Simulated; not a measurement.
# Rh2Pb4, PBE: a self-consistent calculation at fixed positions

Program: an electronic-structure code (development build), plane waves with its own PAW datasets. The cell matches entry 1524519 of the Crystallography Open Database, at 1.022 times its volume per atom.

## Input

Lengths are in Å, energies in eV and positions fractional. Keys for the starting density, mixing and convergence are left out.

```yaml
crystal:
  lattice:
    - [-3.36080624, 3.36080624, 2.93629925]
    - [3.36080624, -3.36080624, 2.93629925]
    - [3.36080624, 3.36080624, -2.93629925]
  atoms:
    - { symbol: Rh, position: [0.25, 0.25, 0.0], spin: 1, spin_axis: [0.61805, -0.10977, 0.77844] }
    - { symbol: Rh, position: [0.75, 0.75, 0.0], spin: 1, spin_axis: [0.62503, -0.63564, 0.4531] }
    - { symbol: Pb, position: [0.666, 0.166, 0.832] }
    - { symbol: Pb, position: [0.166, 0.334, 0.5] }
    - { symbol: Pb, position: [0.334, 0.834, 0.168] }
    - { symbol: Pb, position: [0.834, 0.666, 0.5] }
kpoints:
  mp_grid: { grid: [4, 4, 4], shift: [0.5, 0.5, 0.5] }
magnetization:
  noncollinear: true
  spin_orbit: false
scf:
  occupations: { method: cold, width: 0.0529 }
hamiltonian:
  pseudopotentials: { kind: paw }
  xc: pbe
basis:
  ecutwfc: 420
```

## Result

- Free energy: -60431.7752 eV per cell, -10071.9625 eV per atom (its zero depends on the PAW datasets)
- Energy extrapolated to zero smearing: -60431.7759 eV per cell
- Valence electrons: 90
- k-points at the start of the run: 64 (the crystal's symmetry wasn't imposed)
- Spin: spinor wavefunctions, with every site's spin moment under 0.01 μB

Electrons near each atom are the smooth valence density's integral over a sphere (radii in Å: Rh 1.40, Pb 1.40). The spheres may overlap, only waves up to 11 Å⁻¹ are summed, and the values aren't ionic charges.

| Atom | Electrons |
|---|---|
| Rh 1 | 16.22 |
| Rh 2 | 16.22 |
| Pb 3 | 12.06 |
| Pb 4 | 12.06 |
| Pb 5 | 12.06 |
| Pb 6 | 12.06 |

Long-wave Fourier components of the smooth valence density, as its integral over the cell times exp(-iG·r), in electrons:

| h k l | d, Å | Re | Im |
|---|---|---|---|
| 0 0 1 | 4.753 | 17.3 | 0.00 |
| 1 -1 0 | 4.753 | 17.3 | 0.00 |
| 1 -1 1 | 3.361 | 7.07 | 0.00 |
| 1 -1 -1 | 3.361 | 7.07 | 0.00 |
| 1 1 -1 | 2.936 | 8.08 | 0.00 |
| 0 1 1 | 2.676 | 19.7 | 0.00 |
| 0 1 -2 | 2.676 | -19.7 | 0.00 |
| 1 0 1 | 2.676 | -19.7 | 0.00 |
| 1 0 -2 | 2.676 | 19.7 | 0.00 |
| 1 -2 0 | 2.676 | -19.7 | 0.00 |
| 1 -2 1 | 2.676 | 19.7 | 0.00 |
| 2 -1 0 | 2.676 | 19.7 | 0.00 |
| 2 -1 -1 | 2.676 | -19.7 | 0.00 |
| 0 2 -1 | 2.498 | -24.1 | 0.00 |

This state isn't known to be the ground state.
